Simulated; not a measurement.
# Li3CaPb2, a composed functional: a self-consistent calculation at fixed positions

Program: an electronic-structure code (development build), plane waves with its own PAW datasets. The cell is a known structure type with other elements put in, at an estimated volume, with no exact symmetry. It was generated, and needn't be a real material.

## Input

Lengths are in Å, energies in eV and positions fractional. Keys for the starting density, mixing and convergence are left out.

```yaml
crystal:
  lattice:
    - [2.33068649, 4.03959331, -0.00178791]
    - [-2.3360582, 4.04269395, -0.00274125]
    - [0.00152336, -0.00417877, 7.45451096]
  atoms:
    - { symbol: Li, position: [0.352585, 0.341462, 0.647634] }
    - { symbol: Li, position: [0.676963, 0.669439, 0.35888] }
    - { symbol: Li, position: [0.008265, 0.996862, 0.520495] }
    - { symbol: Ca, position: [0.057196, 0.944919, 0.053413] }
    - { symbol: Pb, position: [0.272468, 0.353081, 0.287883] }
    - { symbol: Pb, position: [0.728203, 0.610036, 0.750151] }
kpoints:
  mp_grid: { grid: [5, 5, 3], shift: [0.0, 0.0, 0.0] }
magnetization:
  spin_polarized: false
scf:
  occupations: { method: fermi_dirac }
  lower_state_search: "off"
hamiltonian:
  pseudopotentials: { kind: paw }
  xc: { exchange: r2scan, correlation: pbesol }
basis:
  ecutwfc: 500
```

## Result

- Free energy: -26314.3799 eV per cell, -4385.7300 eV per atom (its zero depends on the PAW datasets)
- Energy extrapolated to zero smearing: -26314.3413 eV per cell
- Valence electrons: 47
- k-points at the start of the run: 38
- Spin: not polarised

Electrons near each atom are the smooth valence density's integral over a sphere (radii in Å: Li 1.40, Ca 1.40, Pb 1.40). The spheres may overlap, only waves up to 11 Å⁻¹ are summed, and the values aren't ionic charges.

| Atom | Electrons |
|---|---|
| Li 1 | 2.79 |
| Li 2 | 2.84 |
| Li 3 | 2.56 |
| Ca 4 | 8.37 |
| Pb 5 | 12.22 |
| Pb 6 | 12.09 |

Long-wave Fourier components of the smooth valence density, as its integral over the cell times exp(-iG·r), in electrons:

| h k l | d, Å | Re | Im |
|---|---|---|---|
| 0 0 1 | 7.455 | -0.63 | -2.16 |
| 0 1 0 | 4.044 | -7.02 | 0.88 |
| 1 1 0 | 4.041 | -4.97 | -1.24 |
| 1 0 0 | 4.039 | 3.64 | -2.36 |
| 0 0 2 | 3.727 | -11.3 | -0.28 |
| 0 1 -1 | 3.556 | 15.1 | 6.95 |
| 1 1 -1 | 3.554 | -4.17 | -1.51 |
| 0 1 1 | 3.553 | -2.87 | 0.12 |
| 1 0 -1 | 3.552 | 20.4 | 1.86 |
| 1 1 1 | 3.551 | 17.2 | -1.61 |
| 1 0 1 | 3.551 | -10.0 | -2.08 |
| 0 1 -2 | 2.742 | 14.1 | 7.17 |
| 1 1 -2 | 2.741 | 13.1 | 7.42 |
| 1 0 -2 | 2.740 | 8.63 | 1.51 |

This state isn't known to be the ground state.
